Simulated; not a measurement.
# Li2Rh2F12, r2SCAN: a self-consistent calculation at fixed positions

Program: an electronic-structure code (development build), plane waves with its own PAW datasets. The cell is a slab in vacuum. It was generated, and needn't be a real material.

## Input

Lengths are in Å, energies in eV and positions fractional. Keys for the starting density, mixing and convergence are left out.

```yaml
crystal:
  lattice:
    - [5.461858, 0.0, 0.0]
    - [-2.666672, 8.264614, 0.0]
    - [0.0, 0.0, 21.0551263]
  atoms:
    - { symbol: Li, position: [0.446413, 0.571322, 0.40370216] }
    - { symbol: Li, position: [0.240828, 0.004641, 0.51852734] }
    - { symbol: Rh, position: [0.832753, 0.307084, 0.45644807] }
    - { symbol: Rh, position: [0.668821, 0.733716, 0.56737416] }
    - { symbol: F, position: [0.580241, 0.085947, 0.47577213] }
    - { symbol: F, position: [0.371218, 0.546909, 0.59290548] }
    - { symbol: F, position: [0.572293, 0.74039, 0.48346963] }
    - { symbol: F, position: [0.385958, 0.185432, 0.59629784] }
    - { symbol: F, position: [0.631368, 0.415356, 0.46557092] }
    - { symbol: F, position: [0.429903, 0.86349, 0.5769014] }
    - { symbol: F, position: [0.123889, 0.483056, 0.44547969] }
    - { symbol: F, position: [0.887767, 0.927127, 0.56736002] }
    - { symbol: F, position: [0.120655, 0.868834, 0.45081411] }
    - { symbol: F, position: [0.8935, 0.29619, 0.55891115] }
    - { symbol: F, position: [0.113482, 0.199024, 0.46825102] }
    - { symbol: F, position: [0.897243, 0.618195, 0.56783097] }
kpoints:
  mp_grid: { grid: [4, 2, 1], shift: [0.5, 0.5, 0.0] }
magnetization:
  spin_polarized: false
scf:
  occupations: { method: fermi_dirac, width: 0.0486 }
  lower_state_search: "off"
hamiltonian:
  pseudopotentials: { kind: paw }
  xc: r2scan
efield:
  axis: 3
  dipole_correction: true
  amplitude: -0.18
basis:
  ecutwfc: 500
```

## Result

- Free energy: -22942.8018 eV per cell, -1433.9251 eV per atom (its zero depends on the PAW datasets)
- Energy extrapolated to zero smearing: -22942.6927 eV per cell
- Valence electrons: 124
- k-points at the start of the run: 4
- Spin: not polarised

Electrons near each atom are the smooth valence density's integral over a sphere (radii in Å: Li 1.40, Rh 1.40, F 0.96). The spheres may overlap, only waves up to 11 Å⁻¹ are summed, and the values aren't ionic charges.

| Atom | Electrons |
|---|---|
| Li 1 | 2.56 |
| Li 2 | 3.25 |
| Rh 3 | 16.96 |
| Rh 4 | 17.09 |
| F 5 | 6.62 |
| F 6 | 6.57 |
| F 7 | 6.69 |
| F 8 | 6.43 |
| F 9 | 6.87 |
| F 10 | 6.65 |
| F 11 | 6.76 |
| F 12 | 6.76 |
| F 13 | 6.57 |
| F 14 | 6.45 |
| F 15 | 6.63 |
| F 16 | 6.67 |

Long-wave Fourier components of the smooth valence density, as the integral over the cell of the density times exp(-iG·r), in electrons:

| h k l | d, Å | Re | Im |
|---|---|---|---|
| 0 0 1 | 21.055 | -114 | 11.5 |
| 0 0 2 | 10.528 | 88.4 | -18.0 |
| 0 1 0 | 8.265 | -7.01 | 1.35 |
| 0 1 1 | 7.693 | -4.61 | 2.36 |
| 0 1 -1 | 7.693 | 16.6 | -3.13 |
| 0 0 3 | 7.018 | -52.8 | 16.3 |
| 0 1 2 | 6.501 | 16.4 | -7.34 |
| 0 1 -2 | 6.501 | -22.8 | 2.77 |
| 0 1 3 | 5.350 | -26.3 | 12.5 |
| 0 1 -3 | 5.350 | 25.3 | -0.64 |
| 0 0 4 | 5.264 | 16.0 | -6.45 |
| 1 0 0 | 5.198 | -3.33 | 18.5 |
| 1 -1 0 | 5.174 | -1.22 | 8.99 |
| 1 0 1 | 5.046 | -0.25 | -25.4 |

This state isn't known to be the ground state.
